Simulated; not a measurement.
# NaBi2O4Br, a composed functional: a self-consistent calculation at fixed positions

Program: an electronic-structure code (development build), plane waves with its own PAW datasets. The cell is a known structure type with other elements put in, at an estimated volume. It was generated, and needn't be a real material.

## Input

Lengths are in Å, energies in eV and positions fractional. Keys for the starting density, mixing and convergence are left out.

```yaml
crystal:
  lattice:
    - [3.808305, 0.0, 0.0]
    - [0.0, 3.808305, 0.0]
    - [0.0, 0.0, 9.042841]
  atoms:
    - { symbol: Na, position: [0.0, 0.0, 0.0] }
    - { symbol: Bi, position: [0.5, 0.5, 0.7293] }
    - { symbol: Bi, position: [0.5, 0.5, 0.2707] }
    - { symbol: O, position: [0.5, 0.0, 0.854] }
    - { symbol: O, position: [0.0, 0.5, 0.854] }
    - { symbol: O, position: [0.5, 0.0, 0.146] }
    - { symbol: O, position: [0.0, 0.5, 0.146] }
    - { symbol: Br, position: [0.0, 0.0, 0.5] }
kpoints:
  mp_grid: { grid: [5, 5, 2], shift: [0.5, 0.5, 0.5] }
magnetization:
  spin_polarized: false
scf:
  occupations: { method: fermi_dirac }
  lower_state_search: "off"
hamiltonian:
  pseudopotentials: { kind: paw }
  xc:
    exchange: { pbe: { weight: 1.0, kappa: 0.532, mu: 0.2034 } }
    correlation: lyp
basis:
  ecutwfc: 420
```

## Result

- Free energy: -31192.0124 eV per cell, -3899.0016 eV per atom (its zero depends on the PAW datasets)
- Energy extrapolated to zero smearing: -31191.9217 eV per cell
- Valence electrons: 70
- k-points at the start of the run: 6
- Spin: not polarised

Electrons near each atom are the smooth valence density's integral over a sphere (radii in Å: Na 1.40, Bi 1.40, O 0.95, Br 1.40). The spheres may overlap, only waves up to 11 Å⁻¹ are summed, and the values aren't ionic charges.

| Atom | Electrons |
|---|---|
| Na 1 | 8.67 |
| Bi 2 | 12.77 |
| Bi 3 | 12.77 |
| O 4 | 5.54 |
| O 5 | 5.54 |
| O 6 | 5.54 |
| O 7 | 5.54 |
| Br 8 | 6.07 |

Long-wave Fourier components of the smooth valence density, as its integral over the cell times exp(-iG·r), in electrons:

| h k l | d, Å | Re | Im |
|---|---|---|---|
| 0 0 1 | 9.043 | 13.0 | 0.00 |
| 0 0 2 | 4.521 | -13.9 | 0.00 |
| 0 1 0 | 3.808 | -7.78 | 0.00 |
| 1 0 0 | 3.808 | -7.78 | 0.00 |
| 0 1 1 | 3.510 | 5.92 | 0.00 |
| 0 1 -1 | 3.510 | 5.92 | 0.00 |
| 1 0 1 | 3.510 | 5.92 | 0.00 |
| 1 0 -1 | 3.510 | 5.92 | 0.00 |
| 0 0 3 | 3.014 | -6.62 | 0.00 |
| 0 1 2 | 2.913 | 24.0 | 0.00 |
| 0 1 -2 | 2.913 | 24.0 | 0.00 |
| 1 0 2 | 2.913 | 24.0 | 0.00 |
| 1 0 -2 | 2.913 | 24.0 | 0.00 |
| 1 1 0 | 2.693 | 6.05 | 0.00 |

This state isn't known to be the ground state.
